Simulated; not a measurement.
# S8Zn2In4, PBE: a self-consistent calculation at fixed positions

Program: an electronic-structure code (development build), plane waves with its own PAW datasets. The cell is a crystal's, with a point defect. It was generated, and needn't be a real material.

## Input

Lengths are in Å, energies in eV and positions fractional. Keys for the starting density, mixing and convergence are left out.

```yaml
crystal:
  lattice:
    - [5.883907, 3.27737, -0.041651]
    - [-1.981818, 3.312904, 0.060158]
    - [1.797967, 1.221044, 12.268912]
  atoms:
    - { symbol: S, position: [0.037428, 0.507424, 0.391781] }
    - { symbol: S, position: [0.536296, 0.010591, 0.379761] }
    - { symbol: S, position: [0.224348, 0.481073, 0.882616] }
    - { symbol: S, position: [0.714086, 0.012261, 0.874446] }
    - { symbol: Zn, position: [0.117748, 0.980997, 0.616586] }
    - { symbol: S, position: [0.65039, 0.567779, 0.606395] }
    - { symbol: S, position: [0.432029, 0.464732, 0.130037] }
    - { symbol: S, position: [0.979563, 0.876502, 0.132639] }
    - { symbol: S, position: [0.083875, 0.465975, 0.185119] }
    - { symbol: Zn, position: [0.628046, 0.962823, 0.184159] }
    - { symbol: In, position: [0.344189, 0.553243, 0.489641] }
    - { symbol: In, position: [0.809217, 0.034234, 0.519099] }
    - { symbol: In, position: [0.039849, 0.060237, 0.818553] }
    - { symbol: In, position: [0.563631, 0.549525, 0.787997] }
kpoints:
  mp_grid: { grid: [3, 5, 2], shift: [0.0, 0.0, 0.5] }
magnetization:
  spin_polarized: false
scf:
  occupations: { method: fermi_dirac }
  lower_state_search: "off"
hamiltonian:
  pseudopotentials: { kind: paw }
  xc: pbe
basis:
  ecutwfc: 420
```

## Result

- Free energy: -36245.0605 eV per cell, -2588.9329 eV per atom (its zero depends on the PAW datasets)
- Energy extrapolated to zero smearing: -36244.9855 eV per cell
- Valence electrons: 124
- k-points at the start of the run: 15
- Spin: not polarised

Electrons near each atom are the smooth valence density's integral over a sphere (radii in Å: S 1.32, Zn 1.40, In 1.40). The spheres may overlap, only waves up to 11 Å⁻¹ are summed, and the values aren't ionic charges.

| Atom | Electrons |
|---|---|
| S 1 | 5.21 |
| S 2 | 5.36 |
| S 3 | 5.45 |
| S 4 | 5.54 |
| Zn 5 | 11.28 |
| S 6 | 5.69 |
| S 7 | 5.23 |
| S 8 | 5.62 |
| S 9 | 5.56 |
| Zn 10 | 11.16 |
| In 11 | 11.56 |
| In 12 | 11.67 |
| In 13 | 11.86 |
| In 14 | 11.72 |

Long-wave Fourier components of the smooth valence density, as its integral over the cell times exp(-iG·r), in electrons:

| h k l | d, Å | Re | Im |
|---|---|---|---|
| 0 0 1 | 12.278 | -15.5 | 11.5 |
| 1 0 0 | 6.636 | 0.28 | 3.09 |
| 1 0 1 | 6.299 | 1.54 | 9.26 |
| 0 0 2 | 6.139 | -2.52 | -4.98 |
| 1 0 -1 | 5.465 | -4.17 | -4.88 |
| 1 0 2 | 4.941 | 5.43 | -6.66 |
| 1 0 -2 | 4.169 | 0.40 | -3.39 |
| 0 0 3 | 4.093 | -44.9 | 2.17 |
| 0 1 0 | 3.857 | 10.9 | 5.53 |
| 1 0 3 | 3.780 | 2.86 | 0.51 |
| 0 1 1 | 3.713 | 0.59 | -2.04 |
| 0 1 -1 | 3.648 | -3.52 | -2.87 |
| 1 -1 0 | 3.388 | 20.2 | 24.0 |
| 2 0 1 | 3.348 | 17.7 | -10.4 |

This state isn't known to be the ground state.
